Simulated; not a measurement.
# Al2N6Ti8, PBE: a self-consistent calculation at fixed positions

Program: an electronic-structure code (development build), plane waves with its own PAW datasets. The cell matches entry 1526338 of the Crystallography Open Database, at 1.019 times its volume per atom.

## Input

Lengths are in Å, energies in eV and positions fractional. Keys for the starting density, mixing and convergence are left out.

```yaml
crystal:
  lattice:
    - [1.50501, 2.606752, 0.0]
    - [-1.50501, 2.606752, 0.0]
    - [0.0, 0.0, 23.544783]
  atoms:
    - { symbol: Al, position: [0.3333, 0.3334, 0.25] }
    - { symbol: Al, position: [0.6666, 0.6667, 0.75] }
    - { symbol: "N", position: [0.0, 0.0, 0.0] }
    - { symbol: "N", position: [0.0, 0.0, 0.5] }
    - { symbol: Ti, position: [0.0, 0.0, 0.1547] }
    - { symbol: Ti, position: [0.0, 0.0, 0.6547] }
    - { symbol: Ti, position: [0.0, 0.0, 0.3453] }
    - { symbol: Ti, position: [0.0, 0.0, 0.8453] }
    - { symbol: Ti, position: [0.3333, 0.3334, 0.0542] }
    - { symbol: Ti, position: [0.6666, 0.6667, 0.5542] }
    - { symbol: Ti, position: [0.3333, 0.3334, 0.4458] }
    - { symbol: Ti, position: [0.6667, 0.6667, 0.9458] }
    - { symbol: "N", position: [0.6667, 0.6666, 0.10496] }
    - { symbol: "N", position: [0.3334, 0.3333, 0.60496] }
    - { symbol: "N", position: [0.6667, 0.6666, 0.39504] }
    - { symbol: "N", position: [0.3333, 0.3333, 0.89504] }
kpoints:
  mp_grid: { grid: [7, 7, 1], shift: [0.0, 0.0, 0.5] }
magnetization:
  spin_polarized: false
scf:
  occupations: { method: fermi_dirac }
  lower_state_search: "off"
hamiltonian:
  pseudopotentials: { kind: paw }
  xc: pbe
basis:
  ecutwfc: 420
```

## Result

- Free energy: -23399.8860 eV per cell, -1462.4929 eV per atom (its zero depends on the PAW datasets)
- Energy extrapolated to zero smearing: -23399.8079 eV per cell
- Valence electrons: 132
- k-points at the start of the run: 25
- Spin: not polarised

Electrons near each atom are the smooth valence density's integral over a sphere (radii in Å: Al 1.40, N 1.02, Ti 1.40). The spheres may overlap, only waves up to 11 Å⁻¹ are summed, and the values aren't ionic charges.

| Atom | Electrons |
|---|---|
| Al 1 | 2.16 |
| Al 2 | 2.16 |
| N 3 | 4.98 |
| N 4 | 4.98 |
| Ti 5 | 11.32 |
| Ti 6 | 11.32 |
| Ti 7 | 11.32 |
| Ti 8 | 11.32 |
| Ti 9 | 11.56 |
| Ti 10 | 11.56 |
| Ti 11 | 11.56 |
| Ti 12 | 11.56 |
| N 13 | 5.05 |
| N 14 | 5.05 |
| N 15 | 5.05 |
| N 16 | 5.05 |

Long-wave Fourier components of the smooth valence density, as its integral over the cell times exp(-iG·r), in electrons:

| h k l | d, Å | Re | Im |
|---|---|---|---|
| 0 0 2 | 11.772 | 28.1 | 0.00 |
| 0 0 4 | 5.886 | -24.5 | 0.00 |
| 0 0 6 | 3.924 | 10.4 | 0.00 |
| 0 0 8 | 2.943 | -9.33 | 0.00 |
| 0 1 0 | 2.607 | 12.6 | 0.00 |
| 1 0 0 | 2.607 | 12.6 | 0.00 |
| 1 1 0 | 2.607 | 12.6 | 0.00 |
| 0 1 1 | 2.591 | -1.53 | 0.00 |
| 0 1 -1 | 2.591 | 1.53 | 0.00 |
| 1 0 1 | 2.591 | -1.53 | 0.00 |
| 1 0 -1 | 2.591 | 1.54 | 0.00 |
| 1 1 1 | 2.591 | 1.53 | 0.00 |
| 1 1 -1 | 2.591 | -1.54 | 0.00 |
| 0 1 2 | 2.545 | -14.3 | 0.00 |

This state isn't known to be the ground state.
